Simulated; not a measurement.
# ClLuO4Bi2Au, PBEsol: a self-consistent calculation at fixed positions

Program: an electronic-structure code (development build), plane waves with its own PAW datasets. The cell is a crystal's, with a point defect. It was generated, and needn't be a real material.

## Input

Lengths are in Å, energies in eV and positions fractional. Keys for the starting density, mixing and convergence are left out.

```yaml
crystal:
  lattice:
    - [3.85254, 0.07234, 0.059319]
    - [0.07234, 3.927837, -0.071523]
    - [0.137405, -0.165676, 9.017688]
  atoms:
    - { symbol: Cl, position: [0.003036, 0.999489, 0.50221] }
    - { symbol: Lu, position: [0.992502, 0.995821, 0.005184] }
    - { symbol: O, position: [0.500794, 0.987757, 0.84255] }
    - { symbol: O, position: [0.004148, 0.501661, 0.847104] }
    - { symbol: O, position: [0.48726, 0.008844, 0.154204] }
    - { symbol: O, position: [0.984515, 0.495321, 0.156733] }
    - { symbol: Bi, position: [0.496904, 0.493358, 0.719301] }
    - { symbol: Bi, position: [0.499684, 0.495517, 0.284852] }
    - { symbol: Au, position: [0.506504, 0.010581, 0.501578] }
kpoints:
  mp_grid: { grid: [5, 5, 2], shift: [0.5, 0.5, 0.5] }
magnetization:
  spin_polarized: false
scf:
  occupations: { method: fermi_dirac, width: 0.046 }
  lower_state_search: "off"
hamiltonian:
  pseudopotentials: { kind: paw }
  xc: pbesol
basis:
  ecutwfc: 420
```

## Result

- Free energy: -55404.1509 eV per cell, -6156.0168 eV per atom (its zero depends on the PAW datasets)
- Energy extrapolated to zero smearing: -55404.1437 eV per cell
- Valence electrons: 105
- k-points at the start of the run: 25
- Spin: not polarised

Electrons near each atom are the smooth valence density's integral over a sphere (radii in Å: Cl 1.28, Lu 1.40, O 0.95, Bi 1.40, Au 1.40). The spheres may overlap, only waves up to 11 Å⁻¹ are summed, and the values aren't ionic charges.

| Atom | Electrons |
|---|---|
| Cl 1 | 7.66 |
| Lu 2 | 22.84 |
| O 3 | 5.64 |
| O 4 | 5.64 |
| O 5 | 5.65 |
| O 6 | 5.65 |
| Bi 7 | 12.91 |
| Bi 8 | 12.90 |
| Au 9 | 19.24 |

Long-wave Fourier components of the smooth valence density, as its integral over the cell times exp(-iG·r), in electrons:

| h k l | d, Å | Re | Im |
|---|---|---|---|
| 0 0 1 | 9.010 | 6.85 | -0.44 |
| 0 0 2 | 4.505 | 12.9 | -1.24 |
| 0 1 0 | 3.924 | 18.6 | -1.08 |
| 1 0 0 | 3.849 | -9.56 | 1.16 |
| 0 1 -1 | 3.648 | 5.58 | 1.87 |
| 1 0 1 | 3.581 | 32.1 | -0.39 |
| 0 1 1 | 3.549 | 4.53 | 1.14 |
| 1 0 -1 | 3.500 | 31.1 | 1.27 |
| 0 1 -2 | 3.015 | 47.4 | 2.14 |
| 0 0 3 | 3.003 | -6.50 | -1.51 |
| 1 0 2 | 2.973 | 23.4 | 0.17 |
| 0 1 2 | 2.905 | 44.4 | -1.76 |
| 1 0 -2 | 2.882 | 22.4 | 2.50 |
| 1 1 0 | 2.801 | 6.09 | 2.21 |

This state isn't known to be the ground state.
